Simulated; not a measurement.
# Mn2P2Be2, a composed functional: a self-consistent calculation at fixed positions

Program: an electronic-structure code (development build), plane waves with its own PAW datasets. The cell is a known structure type with other elements put in, at an estimated volume. It was generated, and needn't be a real material.

## Input

Lengths are in Å, energies in eV and positions fractional. Keys for the starting density, mixing and convergence are left out.

```yaml
crystal:
  lattice:
    - [4.061203, 0.0, 0.0]
    - [0.0, 4.061203, 0.0]
    - [0.0, 0.0, 5.853517]
  atoms:
    - { symbol: Mn, position: [0.0, 0.0, 0.0] }
    - { symbol: Mn, position: [0.5, 0.5, 0.0] }
    - { symbol: P, position: [0.0, 0.5, 0.7638] }
    - { symbol: P, position: [0.5, 0.0, 0.2362] }
    - { symbol: Be, position: [0.0, 0.0, 0.5] }
    - { symbol: Be, position: [0.5, 0.5, 0.5] }
kpoints:
  mp_grid: { grid: [3, 3, 2], shift: [0, 0, 0] }
magnetization:
  spin_polarized: false
scf:
  occupations: { method: fermi_dirac }
hamiltonian:
  pseudopotentials: { kind: paw }
  xc:
    exchange: pbe
    correlation: pbe
    exx: { coeff: 0.414, omega: 0.113 }
basis:
  ecutwfc: 420
```

## Result

The hybrid ran on the mesh above. Its free energy and density were then corrected to a 5×5×3 mesh, by adding the change that a PBE run showed between the two meshes.

- Free energy: -9485.7930 eV per cell, -1580.9655 eV per atom (its zero depends on the PAW datasets)
- Valence electrons: 44
- k-points at the start of the run: 6
- Spin: not polarised

Electrons near each atom are the smooth valence density's integral over a sphere (radii in Å: Mn 1.40, P 1.39, Be 1.31). The spheres may overlap, only waves up to 11 Å⁻¹ are summed, and the values aren't ionic charges.

| Atom | Electrons |
|---|---|
| Mn 1 | 14.41 |
| Mn 2 | 14.41 |
| P 3 | 4.67 |
| P 4 | 4.67 |
| Be 5 | 1.35 |
| Be 6 | 1.35 |

Long-wave Fourier components of the smooth valence density, as its integral over the cell times exp(-iG·r), in electrons:

| h k l | d, Å | Re | Im |
|---|---|---|---|
| 0 0 1 | 5.854 | 24.8 | 0.00 |
| 0 1 1 | 3.337 | 0.00 | -4.24 |
| 0 1 -1 | 3.337 | 0.00 | 4.24 |
| 1 0 1 | 3.337 | 0.00 | 4.24 |
| 1 0 -1 | 3.337 | 0.00 | -4.24 |
| 0 0 2 | 2.927 | 18.0 | 0.00 |
| 1 1 0 | 2.872 | 17.5 | 0.00 |
| 1 -1 0 | 2.872 | 17.5 | 0.00 |
| 1 1 1 | 2.578 | 18.1 | 0.00 |
| 1 1 -1 | 2.578 | 18.1 | 0.00 |
| 1 -1 1 | 2.578 | 18.1 | 0.00 |
| 1 -1 -1 | 2.578 | 18.1 | 0.00 |
| 0 1 2 | 2.374 | 0.00 | -0.28 |
| 0 1 -2 | 2.374 | 0.00 | 0.28 |

A later search on this cell and these settings reached a state 189 meV per atom lower, so the state above isn't the ground state.
